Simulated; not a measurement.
# Cu2O2, r2SCAN: a self-consistent calculation at fixed positions

Program: an electronic-structure code (development build), plane waves with its own PAW datasets. The cell is a known structure type with other elements put in, at an estimated volume. It was generated, and needn't be a real material.

## Input

Lengths are in Å, energies in eV and positions fractional. Keys for the starting density, mixing and convergence are left out.

```yaml
crystal:
  lattice:
    - [4.2034136, 2.1017068, 2.1017068]
    - [2.1017068, 4.2034136, 2.1017068]
    - [2.1017068, 2.1017068, 4.2034136]
  atoms:
    - { symbol: Cu, position: [0.0, 0.0, 0.0], spin: 1.0 }
    - { symbol: Cu, position: [0.5, 0.5, 0.5], spin: -1.0 }
    - { symbol: O, position: [0.25, 0.25, 0.25] }
    - { symbol: O, position: [0.75, 0.75, 0.75] }
kpoints:
  mp_grid: { grid: [7, 7, 7], shift: [0.0, 0.0, 0.0] }
magnetization:
  spin_polarized: true
scf:
  occupations: { method: gaussian, width: 0.0195 }
hamiltonian:
  pseudopotentials: { kind: paw }
  xc: r2scan
basis:
  ecutwfc: 500
```

## Result

- Free energy: -14396.7881 eV per cell, -3599.1970 eV per atom (its zero depends on the PAW datasets)
- Energy extrapolated to zero smearing: -14396.7879 eV per cell
- Valence electrons: 50
- k-points at the start of the run: 44
- Spin: collinear
- Total spin moment of the cell: about -2.0 μB

Electrons near each atom are the smooth valence density's integral over a sphere (radii in Å: Cu 1.40, O 0.95). The spheres may overlap, only waves up to 11 Å⁻¹ are summed, and the values aren't ionic charges. The spin moments are the program's own, from other spheres that don't overlap.

| Atom | Electrons | Spin moment, μB |
|---|---|---|
| Cu 1 | 18.70 | -0.65 |
| Cu 2 | 18.70 | -0.65 |
| O 3 | 5.68 | -0.36 |
| O 4 | 5.68 | -0.36 |

Long-wave Fourier components of the smooth valence density, as its integral over the cell times exp(-iG·r), in electrons:

| h k l | d, Å | Re | Im |
|---|---|---|---|
| 1 0 1 | 2.427 | 18.5 | 0.00 |
| 1 1 0 | 2.427 | 18.5 | 0.00 |
| 0 1 1 | 2.427 | 18.5 | 0.00 |
| 2 2 2 | 2.427 | 18.5 | 0.00 |
| 2 1 1 | 2.102 | 30.1 | 0.00 |
| 1 1 2 | 2.102 | 30.1 | 0.00 |
| 1 2 1 | 2.102 | 30.1 | 0.00 |
| 1 0 -1 | 1.486 | 20.6 | 0.00 |
| 3 2 3 | 1.486 | 20.6 | 0.00 |
| 0 1 -1 | 1.486 | 20.6 | 0.00 |
| 1 -1 0 | 1.486 | 20.6 | 0.00 |
| 2 3 3 | 1.486 | 20.6 | 0.00 |
| 3 3 2 | 1.486 | 20.6 | 0.00 |
| 4 3 3 | 1.267 | 11.5 | 0.00 |

This state isn't known to be the ground state.
